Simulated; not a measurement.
# C2SBH4F3, r2SCAN: a self-consistent calculation at fixed positions

Program: an electronic-structure code (development build), plane waves with its own PAW datasets. The system is an isolated atom, molecule or cluster in a periodic box.

## Input

Lengths are in Å, energies in eV and positions fractional. Keys for the starting density, mixing and convergence are left out.

```yaml
crystal:
  lattice:
    - [14.588524, 0.0, 0.0]
    - [0.0, 13.452686, 0.0]
    - [0.0, 0.0, 13.091248]
  atoms:
    - { symbol: C, position: [0.403068027, 0.482133615, 0.508272879] }
    - { symbol: S, position: [0.482549078, 0.522765452, 0.609676522] }
    - { symbol: C, position: [0.584439995, 0.569974587, 0.546314247] }
    - { symbol: B, position: [0.614702809, 0.472608133, 0.48275749] }
    - { symbol: H, position: [0.425634618, 0.538493068, 0.447583512] }
    - { symbol: F, position: [0.434434859, 0.39854688, 0.470877374] }
    - { symbol: H, position: [0.350263076, 0.487127216, 0.520296295] }
    - { symbol: H, position: [0.568968547, 0.62016349, 0.484182912] }
    - { symbol: F, position: [0.641594094, 0.597388394, 0.596570515] }
    - { symbol: F, position: [0.649736924, 0.37983651, 0.530292686] }
    - { symbol: H, position: [0.62120106, 0.473542888, 0.390323478] }
kpoints:
  mp_grid: { grid: [1, 1, 1], shift: [0.0, 0.0, 0.0] }
magnetization:
  spin_polarized: false
scf:
  occupations: { method: fermi_dirac }
  lower_state_search: "off"
hamiltonian:
  pseudopotentials: { kind: paw }
  xc: r2scan
basis:
  ecutwfc: 500
```

## Result

- Free energy: -4051.7419 eV per cell, -368.3402 eV per atom (its zero depends on the PAW datasets)
- Energy extrapolated to zero smearing: -4051.7419 eV per cell
- Valence electrons: 42
- k-points at the start of the run: 1
- Spin: not polarised

Electrons near each atom are the smooth valence density's integral over a sphere (radii in Å: C 1.06, S 1.32, B 1.15, H 0.66, F 0.96). The spheres may overlap, only waves up to 11 Å⁻¹ are summed, and the values aren't ionic charges.

| Atom | Electrons |
|---|---|
| C 1 | 5.25 |
| S 2 | 5.69 |
| C 3 | 6.09 |
| B 4 | 3.50 |
| H 5 | 0.83 |
| F 6 | 6.93 |
| H 7 | 1.37 |
| H 8 | 0.92 |
| F 9 | 7.20 |
| F 10 | 6.74 |
| H 11 | 0.79 |

Long-wave Fourier components of the smooth valence density, as its integral over the cell times exp(-iG·r), in electrons:

| h k l | d, Å | Re | Im |
|---|---|---|---|
| 1 0 0 | 14.588 | -32.3 | 9.16 |
| 0 1 0 | 13.453 | -35.6 | -2.87 |
| 0 0 1 | 13.091 | -37.6 | 7.83 |
| 1 1 0 | 9.890 | 26.1 | -4.72 |
| 1 -1 0 | 9.890 | 29.2 | -8.79 |
| 1 0 1 | 9.743 | 24.9 | -13.7 |
| 1 0 -1 | 9.743 | 32.9 | -2.12 |
| 0 1 1 | 9.382 | 28.7 | -3.07 |
| 0 1 -1 | 9.382 | 34.8 | 10.3 |
| 1 1 1 | 7.891 | -18.2 | 7.32 |
| 1 1 -1 | 7.891 | -29.0 | -0.93 |
| 1 -1 1 | 7.891 | -25.0 | 14.4 |
| 1 -1 -1 | 7.891 | -26.3 | 2.27 |
| 2 0 0 | 7.294 | 10.5 | -9.21 |

This state isn't known to be the ground state.
